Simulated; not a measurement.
# TaFe2O4Ag2Y2Si2, PBE: a self-consistent calculation at fixed positions

Program: an electronic-structure code (development build), plane waves with its own PAW datasets. The cell is a stack of two films. It was generated, and needn't be a real material.

## Input

Lengths are in Å, energies in eV and positions fractional. Keys for the starting density, mixing and convergence are left out.

```yaml
crystal:
  lattice:
    - [3.633675, 0.040203, 0.015197]
    - [-1.851653, -3.337602, 0.023153]
    - [0.065925, -0.154037, 16.887776]
  atoms:
    - { symbol: Ta, position: [0.941292, 0.919187, 0.281228] }
    - { symbol: Fe, position: [0.275891, 0.57138, 0.151766] }
    - { symbol: Fe, position: [0.931186, 0.882761, 0.044035] }
    - { symbol: O, position: [0.238393, 0.553196, 0.24043] }
    - { symbol: O, position: [0.623452, 0.252802, 0.326698] }
    - { symbol: O, position: [0.263498, 0.555139, 0.053547] }
    - { symbol: O, position: [0.909018, 0.880684, 0.140324] }
    - { symbol: Ag, position: [0.694888, 0.815926, 0.757433] }
    - { symbol: Ag, position: [0.350058, 0.176751, 0.465015] }
    - { symbol: "Y", position: [0.020043, 0.499472, 0.609501] }
    - { symbol: "Y", position: [0.047967, 0.499006, 0.910394] }
    - { symbol: Si, position: [0.672692, 0.839908, 0.465042] }
    - { symbol: Si, position: [0.391131, 0.189445, 0.75963] }
kpoints:
  mp_grid: { grid: [6, 5, 1], shift: [0.0, 0.0, 0.5] }
magnetization:
  spin_polarized: false
scf:
  occupations: { method: fermi_dirac }
  lower_state_search: "off"
hamiltonian:
  pseudopotentials: { kind: paw }
  xc: pbe
basis:
  ecutwfc: 420
```

## Result

- Free energy: -45303.8471 eV per cell, -3484.9113 eV per atom (its zero depends on the PAW datasets)
- Energy extrapolated to zero smearing: -45303.6318 eV per cell
- Valence electrons: 137
- k-points at the start of the run: 16
- Spin: not polarised

Electrons near each atom are the smooth valence density's integral over a sphere (radii in Å: Ta 1.40, Fe 1.40, O 0.95, Ag 1.40, Y 1.40, Si 1.40). The spheres may overlap, only waves up to 11 Å⁻¹ are summed, and the values aren't ionic charges.

| Atom | Electrons |
|---|---|
| Ta 1 | 10.87 |
| Fe 2 | 18.26 |
| Fe 3 | 16.55 |
| O 4 | 6.08 |
| O 5 | 5.59 |
| O 6 | 5.75 |
| O 7 | 5.79 |
| Ag 8 | 18.82 |
| Ag 9 | 18.77 |
| Y 10 | 8.81 |
| Y 11 | 8.81 |
| Si 12 | 4.25 |
| Si 13 | 4.31 |

Long-wave Fourier components of the smooth valence density, as its integral over the cell times exp(-iG·r), in electrons:

| h k l | d, Å | Re | Im |
|---|---|---|---|
| 0 0 1 | 16.885 | 8.71 | -17.2 |
| 0 0 2 | 8.443 | -4.28 | -12.6 |
| 0 0 3 | 5.628 | -11.0 | -22.5 |
| 0 0 4 | 4.221 | 18.3 | -3.59 |
| 0 0 5 | 3.377 | -10.0 | -3.48 |
| 0 1 0 | 3.317 | -0.04 | 18.5 |
| 0 1 1 | 3.266 | -10.8 | 28.1 |
| 0 1 -1 | 3.243 | -4.40 | 25.3 |
| 1 -1 0 | 3.216 | 19.0 | 11.1 |
| 1 -1 -1 | 3.160 | 6.48 | 23.4 |
| 1 -1 1 | 3.158 | 2.37 | 16.8 |
| 1 0 0 | 3.158 | 12.7 | -7.87 |
| 1 0 1 | 3.113 | 0.28 | -3.16 |
| 0 1 2 | 3.107 | 21.5 | -5.25 |

This state isn't known to be the ground state.
